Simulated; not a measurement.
# Co2, a composed functional: a self-consistent calculation at fixed positions

Program: an electronic-structure code (development build), plane waves with its own PAW datasets. The cell is a known structure type with other elements put in, at an estimated volume. It was generated, and needn't be a real material.

## Input

Lengths are in Å, energies in eV and positions fractional. Keys for the starting density, mixing and convergence are left out.

```yaml
crystal:
  lattice:
    - [1.192567, 2.065582, 0.0]
    - [-1.192567, 2.065582, 0.0]
    - [0.0, 0.0, 4.427551]
  atoms:
    - { symbol: Co, position: [0.33333, 0.33334, 0.25], spin: 3.0 }
    - { symbol: Co, position: [0.66666, 0.66667, 0.75], spin: 3.0 }
kpoints:
  mp_grid: { grid: [5, 5, 2], shift: [0, 0, 0] }
magnetization:
  spin_polarized: true
scf:
  occupations: { method: fermi_dirac }
hamiltonian:
  pseudopotentials: { kind: paw }
  xc:
    exchange: pbe
    correlation: pbe
    exx: { coeff: 0.15, omega: 0.255 }
basis:
  ecutwfc: 420
```

## Result

The hybrid ran on the mesh above. Its free energy and density were then corrected to a 8×8×4 mesh, by adding the change that a PBE run showed between the two meshes.

- Free energy: -10249.5991 eV per cell, -5124.7996 eV per atom (its zero depends on the PAW datasets)
- Valence electrons: 34
- Spin: collinear
- Total spin moment of the cell: about 4.6 μB

Electrons near each atom are the smooth valence density's integral over a sphere (radii in Å: Co 1.39). The spheres may overlap, only waves up to 11 Å⁻¹ are summed, and the values aren't ionic charges. The spin moments are the program's own, from other spheres that don't overlap.

| Atom | Electrons | Spin moment, μB |
|---|---|---|
| Co 1 | 17.09 | 2.21 |
| Co 2 | 17.09 | 2.21 |

Long-wave Fourier components of the smooth valence density, as its integral over the cell times exp(-iG·r), in electrons:

| h k l | d, Å | Re | Im |
|---|---|---|---|
| 0 0 2 | 2.214 | -20.7 | 0.00 |
| 1 1 0 | 2.066 | -9.73 | 0.00 |
| 0 1 0 | 2.066 | -9.73 | 0.00 |
| 1 0 0 | 2.066 | -9.73 | 0.00 |
| 1 1 1 | 1.872 | 15.5 | 0.00 |
| 1 1 -1 | 1.872 | -15.5 | 0.00 |
| 0 1 1 | 1.872 | -15.5 | 0.00 |
| 0 1 -1 | 1.872 | 15.5 | 0.00 |
| 1 0 1 | 1.872 | -15.5 | 0.00 |
| 1 0 -1 | 1.872 | 15.5 | 0.00 |
| 0 1 2 | 1.510 | 7.13 | 0.00 |
| 0 1 -2 | 1.510 | 7.13 | 0.00 |
| 1 0 2 | 1.510 | 7.13 | 0.00 |
| 1 0 -2 | 1.510 | 7.13 | 0.00 |

This state isn't known to be the ground state.
